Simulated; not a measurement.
# ErHf7O16, r2SCAN: a self-consistent calculation at fixed positions

Program: an electronic-structure code (development build), plane waves with its own PAW datasets. The cell is a crystal's, with a point defect. It was generated, and needn't be a real material.

## Input

Lengths are in Å, energies in eV and positions fractional. Keys for the starting density, mixing and convergence are left out.

```yaml
crystal:
  lattice:
    - [0.0, 5.03222621, 5.03222621]
    - [5.03222621, 0.0, 5.03222621]
    - [5.03222621, 5.03222621, 0.0]
  atoms:
    - { symbol: Er, position: [0.0, 0.0, 0.0], spin: 3.0 }
    - { symbol: Hf, position: [0.0, 0.0, 0.5] }
    - { symbol: Hf, position: [0.0, 0.5, 0.0] }
    - { symbol: Hf, position: [0.0, 0.5, 0.5] }
    - { symbol: Hf, position: [0.5, 0.0, 0.0] }
    - { symbol: Hf, position: [0.5, 0.0, 0.5] }
    - { symbol: Hf, position: [0.5, 0.5, 0.0] }
    - { symbol: Hf, position: [0.5, 0.5, 0.5] }
    - { symbol: O, position: [0.125, 0.125, 0.125] }
    - { symbol: O, position: [0.125, 0.125, 0.625] }
    - { symbol: O, position: [0.125, 0.625, 0.125] }
    - { symbol: O, position: [0.125, 0.625, 0.625] }
    - { symbol: O, position: [0.625, 0.125, 0.125] }
    - { symbol: O, position: [0.625, 0.125, 0.625] }
    - { symbol: O, position: [0.625, 0.625, 0.125] }
    - { symbol: O, position: [0.625, 0.625, 0.625] }
    - { symbol: O, position: [0.375, 0.375, 0.375] }
    - { symbol: O, position: [0.375, 0.375, 0.875] }
    - { symbol: O, position: [0.375, 0.875, 0.375] }
    - { symbol: O, position: [0.375, 0.875, 0.875] }
    - { symbol: O, position: [0.875, 0.375, 0.375] }
    - { symbol: O, position: [0.875, 0.375, 0.875] }
    - { symbol: O, position: [0.875, 0.875, 0.375] }
    - { symbol: O, position: [0.875, 0.875, 0.875] }
kpoints:
  mp_grid: { grid: [3, 3, 3], shift: [0.0, 0.0, 0.0] }
magnetization:
  spin_polarized: true
scf:
  occupations: { method: fermi_dirac }
hamiltonian:
  pseudopotentials: { kind: paw }
  xc: r2scan
basis:
  ecutwfc: 500
total_charge: -1
```

## Result

- Free energy: -131357.0303 eV per cell, -5473.2096 eV per atom (its zero depends on the PAW datasets)
- Energy extrapolated to zero smearing: -131357.0303 eV per cell
- Valence electrons: 301
- k-points at the start of the run: 14 (the crystal's symmetry wasn't imposed)
- Spin: collinear

Electrons near each atom are the smooth valence density's integral over a sphere (radii in Å: Er 1.40, Hf 1.40, O 0.95). The spheres may overlap, only waves up to 11 Å⁻¹ are summed, and the values aren't ionic charges. The spin moments are the program's own, from other spheres that don't overlap.

| Atom | Electrons | Spin moment, μB |
|---|---|---|
| Er 1 | 20.53 | 2.93 |
| Hf 2 | 24.21 | 0.00 |
| Hf 3 | 24.21 | 0.00 |
| Hf 4 | 24.21 | 0.00 |
| Hf 5 | 24.21 | 0.00 |
| Hf 6 | 24.21 | 0.00 |
| Hf 7 | 24.21 | 0.00 |
| Hf 8 | 24.22 | 0.00 |
| O 9 | 5.89 | 0.01 |
| O 10 | 5.89 | 0.01 |
| O 11 | 5.89 | 0.01 |
| O 12 | 5.89 | 0.00 |
| O 13 | 5.89 | 0.01 |
| O 14 | 5.89 | 0.00 |
| O 15 | 5.89 | 0.00 |
| O 16 | 5.89 | 0.00 |
| O 17 | 5.89 | 0.00 |
| O 18 | 5.89 | 0.00 |
| O 19 | 5.89 | 0.00 |
| O 20 | 5.89 | 0.01 |
| O 21 | 5.89 | 0.00 |
| O 22 | 5.89 | 0.01 |
| O 23 | 5.89 | 0.01 |
| O 24 | 5.89 | 0.01 |

Long-wave Fourier components of the smooth valence density, as its integral over the cell times exp(-iG·r), in electrons:

| h k l | d, Å | Re | Im |
|---|---|---|---|
| 1 1 1 | 5.811 | -3.51 | 0.00 |
| 0 0 1 | 5.811 | -3.51 | 0.00 |
| 0 1 0 | 5.811 | -3.51 | 0.00 |
| 1 0 0 | 5.811 | -3.51 | 0.00 |
| 0 1 1 | 5.032 | -3.49 | 0.00 |
| 1 0 1 | 5.032 | -3.49 | 0.00 |
| 1 1 0 | 5.032 | -3.49 | 0.00 |
| 1 1 2 | 3.558 | -3.06 | 0.00 |
| 1 2 1 | 3.558 | -3.06 | 0.00 |
| 1 -1 0 | 3.558 | -3.06 | 0.00 |
| 2 1 1 | 3.558 | -3.06 | 0.00 |
| 0 1 -1 | 3.558 | -3.06 | 0.00 |
| 1 0 -1 | 3.558 | -3.06 | 0.00 |
| 0 1 2 | 3.034 | -2.92 | 0.00 |

This state isn't known to be the ground state. An open f shell has many self-consistent states, and a run often ends in a higher one.
